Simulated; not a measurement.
# FeTl2, r2SCAN with spin-orbit coupling: a self-consistent calculation at fixed positions

Program: an electronic-structure code (development build), plane waves with its own PAW datasets. The cell is a known structure type with other elements put in, then strained and with its atoms displaced. It was generated, and needn't be a real material.

## Input

Lengths are in Å, energies in eV and positions fractional. Keys for the starting density, mixing and convergence are left out.

```yaml
crystal:
  lattice:
    - [1.833644, 3.110472, -0.007151]
    - [-1.763373, 3.069901, 0.028149]
    - [-0.05898, 0.020255, 6.313936]
  atoms:
    - { symbol: Fe, position: [0.042007, 0.974401, 0.015954] }
    - { symbol: Tl, position: [0.322207, 0.315472, 0.241332] }
    - { symbol: Tl, position: [0.658239, 0.670063, 0.75341] }
kpoints:
  mp_grid: { grid: [6, 6, 3], shift: [0.5, 0.0, 0.0] }
magnetization:
  noncollinear: true
  spin_orbit: true
scf:
  occupations: { method: gaussian, width: 0.0278 }
hamiltonian:
  pseudopotentials: { kind: paw_fr }
  xc: r2scan
basis:
  ecutwfc: 500
```

## Result

- Free energy: -27332.5045 eV per cell, -9110.8348 eV per atom (its zero depends on the PAW datasets)
- Energy extrapolated to zero smearing: -27332.5044 eV per cell
- Valence electrons: 42
- k-points at the start of the run: 54
- Spin: spinor wavefunctions, with every site's spin moment under 0.01 μB

Electrons near each atom are the smooth valence density's integral over a sphere (radii in Å: Fe 1.40, Tl 1.40). The spheres may overlap, only waves up to 11 Å⁻¹ are summed, and the values aren't ionic charges.

| Atom | Electrons |
|---|---|
| Fe 1 | 15.80 |
| Tl 2 | 11.49 |
| Tl 3 | 11.37 |

Long-wave Fourier components of the smooth valence density, as its integral over the cell times exp(-iG·r), in electrons:

| h k l | d, Å | Re | Im |
|---|---|---|---|
| 0 0 1 | 6.313 | 15.5 | -1.47 |
| 0 0 2 | 3.156 | -3.02 | -2.85 |
| 1 0 0 | 3.139 | 4.29 | -3.55 |
| 1 1 0 | 3.090 | 3.67 | -2.09 |
| 0 1 0 | 3.078 | 5.29 | 1.61 |
| 1 0 -1 | 2.826 | 21.9 | -1.32 |
| 1 0 1 | 2.796 | -1.02 | -4.84 |
| 0 1 1 | 2.788 | -0.62 | -0.07 |
| 1 1 1 | 2.783 | 20.8 | -0.98 |
| 1 1 -1 | 2.768 | 0.31 | -0.99 |
| 0 1 -1 | 2.745 | 21.4 | 3.13 |
| 1 0 -2 | 2.241 | 14.5 | -0.44 |
| 0 1 2 | 2.226 | 12.7 | -0.12 |
| 1 1 2 | 2.216 | 14.5 | -1.97 |

A later search on this cell and these settings reached a lower state, so the state above isn't the ground state.
